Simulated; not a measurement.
# Sr2Ti2O6, r2SCAN: a self-consistent calculation at fixed positions

Program: an electronic-structure code (development build), plane waves with its own PAW datasets. The cell matches entry 9006864 of the Crystallography Open Database, at 1.019 times its volume per atom.

## Input

Lengths are in Å, energies in eV and positions fractional. Keys for the starting density, mixing and convergence are left out.

```yaml
crystal:
  lattice:
    - [3.9294866, 0.0, 0.0]
    - [0.0, 7.85897319, 0.0]
    - [0.0, 0.0, 3.9294866]
  atoms:
    - { symbol: Sr, position: [0.5, 0.25, 0.5] }
    - { symbol: Sr, position: [0.5, 0.75, 0.5] }
    - { symbol: Ti, position: [0.0, 0.0, 0.0] }
    - { symbol: Ti, position: [0.0, 0.5, 0.0] }
    - { symbol: O, position: [0.5, 0.0, 0.0] }
    - { symbol: O, position: [0.5, 0.5, 0.0] }
    - { symbol: O, position: [0.0, 0.25, 0.0] }
    - { symbol: O, position: [0.0, 0.75, 0.0] }
    - { symbol: O, position: [0.0, 0.0, 0.5] }
    - { symbol: O, position: [0.0, 0.5, 0.5] }
kpoints:
  mp_grid: { grid: [5, 3, 5], shift: [0.5, 0.5, 0.5] }
magnetization:
  spin_polarized: true
scf:
  occupations: { method: fermi_dirac }
hamiltonian:
  pseudopotentials: { kind: paw }
  xc: r2scan
basis:
  ecutwfc: 500
```

## Result

- Free energy: -15549.4302 eV per cell, -1554.9430 eV per atom (its zero depends on the PAW datasets)
- Energy extrapolated to zero smearing: -15549.4302 eV per cell
- Valence electrons: 80
- k-points at the start of the run: 12
- Spin: collinear, with every site's spin moment under 0.01 μB

Electrons near each atom are the smooth valence density's integral over a sphere (radii in Å: Sr 1.40, Ti 1.40, O 0.95). The spheres may overlap, only waves up to 11 Å⁻¹ are summed, and the values aren't ionic charges.

| Atom | Electrons |
|---|---|
| Sr 1 | 8.03 |
| Sr 2 | 8.03 |
| Ti 3 | 11.91 |
| Ti 4 | 11.91 |
| O 5 | 5.77 |
| O 6 | 5.77 |
| O 7 | 5.77 |
| O 8 | 5.77 |
| O 9 | 5.77 |
| O 10 | 5.77 |

Long-wave Fourier components of the smooth valence density, as its integral over the cell times exp(-iG·r), in electrons:

| h k l | d, Å | Re | Im |
|---|---|---|---|
| 0 0 1 | 3.929 | 15.3 | 0.00 |
| 1 0 0 | 3.929 | 15.3 | 0.00 |
| 0 2 0 | 3.929 | 15.3 | 0.00 |
| 1 0 1 | 2.779 | 13.1 | 0.00 |
| 1 0 -1 | 2.779 | 13.1 | 0.00 |
| 0 2 1 | 2.779 | 13.1 | 0.00 |
| 0 2 -1 | 2.779 | 13.1 | 0.00 |
| 1 2 0 | 2.779 | 13.1 | 0.00 |
| 1 -2 0 | 2.779 | 13.1 | 0.00 |
| 1 2 1 | 2.269 | -16.6 | 0.00 |
| 1 2 -1 | 2.269 | -16.6 | 0.00 |
| 1 -2 1 | 2.269 | -16.6 | 0.00 |
| 1 -2 -1 | 2.269 | -16.6 | 0.00 |
| 0 0 2 | 1.965 | 31.5 | 0.00 |

This state isn't known to be the ground state.
